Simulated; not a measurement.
# Ni4N2Ga2, r2SCAN: a self-consistent calculation at fixed positions

Program: an electronic-structure code (development build), plane waves with its own PAW datasets. The cell is a known structure type with other elements put in, at an estimated volume. It was generated, and needn't be a real material.

## Input

Lengths are in Å, energies in eV and positions fractional. Keys for the starting density, mixing and convergence are left out.

```yaml
crystal:
  lattice:
    - [2.939291, 0.0, 0.0]
    - [-1.469646, 2.545504, 0.0]
    - [0.0, 0.0, 11.99653]
  atoms:
    - { symbol: Ni, position: [0.3333, 0.6667, 0.0804] }
    - { symbol: Ni, position: [0.6666, 0.3333, 0.5804] }
    - { symbol: Ni, position: [0.3333, 0.6667, 0.4196] }
    - { symbol: Ni, position: [0.6667, 0.3334, 0.9196] }
    - { symbol: "N", position: [0.3333, 0.6667, 0.25] }
    - { symbol: "N", position: [0.6666, 0.3333, 0.75] }
    - { symbol: Ga, position: [0.0, 0.0, 0.0] }
    - { symbol: Ga, position: [0.0, 0.0, 0.5] }
kpoints:
  mp_grid: { grid: [7, 7, 2], shift: [0.0, 0.0, 0.5] }
magnetization:
  spin_polarized: false
scf:
  occupations: { method: fermi_dirac }
  lower_state_search: "off"
hamiltonian:
  pseudopotentials: { kind: paw }
  xc: r2scan
basis:
  ecutwfc: 500
```

## Result

- Free energy: -31712.1359 eV per cell, -3964.0170 eV per atom (its zero depends on the PAW datasets)
- Energy extrapolated to zero smearing: -31712.0477 eV per cell
- Valence electrons: 108
- k-points at the start of the run: 49
- Spin: not polarised

Electrons near each atom are the smooth valence density's integral over a sphere (radii in Å: Ni 1.38, N 1.02, Ga 1.40). The spheres may overlap, only waves up to 11 Å⁻¹ are summed, and the values aren't ionic charges.

| Atom | Electrons |
|---|---|
| Ni 1 | 18.99 |
| Ni 2 | 18.99 |
| Ni 3 | 18.99 |
| Ni 4 | 18.99 |
| N 5 | 4.35 |
| N 6 | 4.35 |
| Ga 7 | 15.45 |
| Ga 8 | 15.45 |

Long-wave Fourier components of the smooth valence density, as its integral over the cell times exp(-iG·r), in electrons:

| h k l | d, Å | Re | Im |
|---|---|---|---|
| 0 0 2 | 5.998 | 49.6 | 0.00 |
| 0 0 4 | 2.999 | 1.53 | 0.00 |
| 0 1 0 | 2.546 | -11.2 | 0.00 |
| 1 -1 0 | 2.546 | -11.2 | -0.01 |
| 1 0 0 | 2.546 | -11.2 | 0.00 |
| 0 1 1 | 2.490 | 25.2 | 0.00 |
| 0 1 -1 | 2.490 | -25.2 | 0.01 |
| 1 -1 1 | 2.490 | 25.2 | 0.01 |
| 1 -1 -1 | 2.490 | -25.2 | -0.01 |
| 1 0 1 | 2.490 | -25.2 | 0.00 |
| 1 0 -1 | 2.490 | 25.2 | 0.01 |
| 0 1 2 | 2.343 | 5.37 | 0.00 |
| 0 1 -2 | 2.343 | 5.38 | 0.01 |
| 1 -1 2 | 2.343 | 5.37 | 0.00 |

This state isn't known to be the ground state.
